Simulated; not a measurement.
# O2Rb2Pd, a composed functional: a self-consistent calculation at fixed positions

Program: an electronic-structure code (development build), plane waves with its own PAW datasets. The cell is a known structure type with other elements put in, at an estimated volume. It was generated, and needn't be a real material.

## Input

Lengths are in Å, energies in eV and positions fractional. Keys for the starting density, mixing and convergence are left out.

```yaml
crystal:
  lattice:
    - [0.0, 3.965554, 0.0]
    - [3.965554, 0.0, 0.0]
    - [1.982777, 1.982777, -6.812496]
  atoms:
    - { symbol: O, position: [0.138, 0.138, 0.724] }
    - { symbol: O, position: [0.862, 0.862, 0.276] }
    - { symbol: Rb, position: [0.338, 0.338, 0.324] }
    - { symbol: Rb, position: [0.662, 0.662, 0.676] }
    - { symbol: Pd, position: [0.0, 0.0, 0.0] }
kpoints:
  mp_grid: { grid: [5, 5, 3], shift: [0.5, 0.5, 0.0] }
magnetization:
  spin_polarized: false
scf:
  occupations: { method: fermi_dirac }
  lower_state_search: "off"
hamiltonian:
  pseudopotentials: { kind: paw }
  xc:
    exchange: { pbe: { weight: 1.0, kappa: 0.745, mu: 0.2193 } }
    correlation: { pbe: { weight: 1.0, beta: 0.0362 } }
basis:
  ecutwfc: 420
```

## Result

- Free energy: -14678.1000 eV per cell, -2935.6200 eV per atom (its zero depends on the PAW datasets)
- Energy extrapolated to zero smearing: -14677.9709 eV per cell
- Valence electrons: 48
- k-points at the start of the run: 24
- Spin: not polarised

Electrons near each atom are the smooth valence density's integral over a sphere (radii in Å: O 0.95, Rb 1.40, Pd 1.40). The spheres may overlap, only waves up to 11 Å⁻¹ are summed, and the values aren't ionic charges.

| Atom | Electrons |
|---|---|
| O 1 | 5.58 |
| O 2 | 5.58 |
| Rb 3 | 7.51 |
| Rb 4 | 7.51 |
| Pd 5 | 17.57 |

Long-wave Fourier components of the smooth valence density, as its integral over the cell times exp(-iG·r), in electrons:

| h k l | d, Å | Re | Im |
|---|---|---|---|
| 0 0 1 | 6.812 | 7.80 | 0.00 |
| 0 1 0 | 3.808 | 14.4 | 0.00 |
| 0 1 1 | 3.808 | 14.4 | 0.00 |
| 1 0 0 | 3.808 | 14.4 | 0.00 |
| 1 0 1 | 3.808 | 14.4 | 0.00 |
| 0 0 2 | 3.406 | -2.29 | 0.00 |
| 0 1 2 | 2.987 | 12.1 | 0.00 |
| 0 1 -1 | 2.987 | 12.1 | 0.00 |
| 1 0 2 | 2.987 | 12.1 | 0.00 |
| 1 0 -1 | 2.987 | 12.1 | 0.00 |
| 1 1 1 | 2.804 | 27.0 | 0.00 |
| 1 -1 0 | 2.804 | 27.0 | 0.00 |
| 1 1 0 | 2.593 | 5.67 | 0.00 |
| 1 1 2 | 2.593 | 5.67 | 0.00 |

This state isn't known to be the ground state.
